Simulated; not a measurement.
# HfF2, HSE06: a self-consistent calculation at fixed positions

Program: an electronic-structure code (development build), plane waves with its own PAW datasets. The cell is a known structure type with other elements put in, at an estimated volume. It was generated, and needn't be a real material.

## Input

Lengths are in Å, energies in eV and positions fractional. Keys for the starting density, mixing and convergence are left out.

```yaml
crystal:
  lattice:
    - [0.0, 2.755576, 2.755576]
    - [2.755576, 0.0, 2.755576]
    - [2.755576, 2.755576, 0.0]
  atoms:
    - { symbol: Hf, position: [0.0, 0.0, 0.0] }
    - { symbol: F, position: [0.25, 0.25, 0.25] }
    - { symbol: F, position: [0.75, 0.75, 0.75] }
kpoints:
  mp_grid: { grid: [3, 3, 3], shift: [0, 0, 0] }
magnetization:
  spin_polarized: false
scf:
  occupations: { method: fermi_dirac }
hamiltonian:
  pseudopotentials: { kind: paw }
  xc: hse06
basis:
  ecutwfc: 420
```

## Result

The hybrid ran on the mesh above. Its free energy and density were then corrected to a 6×6×6 mesh, by adding the change that a PBE run showed between the two meshes.

- Free energy: -17338.1584 eV per cell, -5779.3861 eV per atom (its zero depends on the PAW datasets)
- Valence electrons: 40
- k-points at the start of the run: 4
- Spin: not polarised

Electrons near each atom are the smooth valence density's integral over a sphere (radii in Å: Hf 1.40, F 0.96). The spheres may overlap, only waves up to 11 Å⁻¹ are summed, and the values aren't ionic charges.

| Atom | Electrons |
|---|---|
| Hf 1 | 23.68 |
| F 2 | 6.76 |
| F 3 | 6.76 |

Long-wave Fourier components of the smooth valence density, as its integral over the cell times exp(-iG·r), in electrons:

| h k l | d, Å | Re | Im |
|---|---|---|---|
| 0 0 1 | 3.182 | 17.9 | 0.00 |
| 0 1 0 | 3.182 | 17.9 | 0.00 |
| 1 0 0 | 3.182 | 17.9 | 0.00 |
| 1 1 1 | 3.182 | 17.9 | 0.00 |
| 0 1 1 | 2.756 | 6.06 | 0.00 |
| 1 0 1 | 2.756 | 6.06 | 0.00 |
| 1 1 0 | 2.756 | 6.06 | 0.00 |
| 0 1 -1 | 1.948 | 19.6 | 0.00 |
| 1 0 -1 | 1.948 | 19.6 | 0.00 |
| 1 1 2 | 1.948 | 19.6 | 0.00 |
| 1 2 1 | 1.948 | 19.6 | 0.00 |
| 1 -1 0 | 1.948 | 19.6 | 0.00 |
| 2 1 1 | 1.948 | 19.6 | 0.00 |
| 0 1 2 | 1.662 | 9.44 | 0.00 |

This state isn't known to be the ground state.
